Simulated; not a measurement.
# Li4Si2Ba2, r2SCAN: a self-consistent calculation at fixed positions

Program: an electronic-structure code (development build), plane waves with its own PAW datasets. The cell is a slab in vacuum. It was generated, and needn't be a real material.

## Input

Lengths are in Å, energies in eV and positions fractional. Keys for the starting density, mixing and convergence are left out.

```yaml
crystal:
  lattice:
    - [4.724952, 0.0, 0.0]
    - [0.065181, 6.653567, 0.0]
    - [0.0, 0.0, 22.03104941]
  atoms:
    - { symbol: Li, position: [0.986982, 0.277903, 0.54298591] }
    - { symbol: Li, position: [0.003666, 0.741052, 0.52918931] }
    - { symbol: Li, position: [0.446432, 0.271602, 0.4788673] }
    - { symbol: Li, position: [0.482573, 0.739531, 0.47695497] }
    - { symbol: Si, position: [0.010705, 0.502747, 0.44477897] }
    - { symbol: Si, position: [0.477919, 0.996949, 0.56028041] }
    - { symbol: Ba, position: [0.030241, 0.978046, 0.38581912] }
    - { symbol: Ba, position: [0.500587, 0.494374, 0.61418089] }
kpoints:
  mp_grid: { grid: [4, 3, 1], shift: [0.5, 0.0, 0.0] }
magnetization:
  spin_polarized: false
scf:
  occupations: { method: fermi_dirac }
  lower_state_search: "off"
hamiltonian:
  pseudopotentials: { kind: paw }
  xc: r2scan
efield:
  axis: 3
  dipole_correction: true
basis:
  ecutwfc: 500
```

## Result

- Free energy: -14026.5465 eV per cell, -1753.3183 eV per atom (its zero depends on the PAW datasets)
- Energy extrapolated to zero smearing: -14026.4773 eV per cell
- Valence electrons: 40
- k-points at the start of the run: 6
- Spin: not polarised

Electrons near each atom are the smooth valence density's integral over a sphere (radii in Å: Li 1.40, Si 1.40, Ba 1.40). The spheres may overlap, only waves up to 11 Å⁻¹ are summed, and the values aren't ionic charges.

| Atom | Electrons |
|---|---|
| Li 1 | 2.63 |
| Li 2 | 2.72 |
| Li 3 | 2.68 |
| Li 4 | 2.72 |
| Si 5 | 3.00 |
| Si 6 | 2.96 |
| Ba 7 | 7.31 |
| Ba 8 | 7.35 |

Long-wave Fourier components of the smooth valence density, as the integral over the cell of the density times exp(-iG·r), in electrons:

| h k l | d, Å | Re | Im |
|---|---|---|---|
| 0 0 1 | 22.031 | -33.8 | 0.64 |
| 0 0 2 | 11.015 | 18.9 | -1.12 |
| 0 0 3 | 7.344 | -3.53 | 1.33 |
| 0 1 0 | 6.654 | -1.23 | 0.95 |
| 0 1 1 | 6.369 | 2.28 | -7.96 |
| 0 1 -1 | 6.369 | 0.15 | 6.38 |
| 0 1 2 | 5.695 | -2.75 | 10.1 |
| 0 1 -2 | 5.695 | 0.46 | -9.19 |
| 0 0 4 | 5.508 | -5.44 | -1.24 |
| 0 1 3 | 4.931 | 2.47 | -6.12 |
| 0 1 -3 | 4.931 | -0.44 | 5.89 |
| 1 0 0 | 4.725 | 0.07 | -2.54 |
| 1 0 1 | 4.620 | -0.86 | -5.54 |
| 1 0 -1 | 4.620 | 0.79 | 9.95 |

This state isn't known to be the ground state.
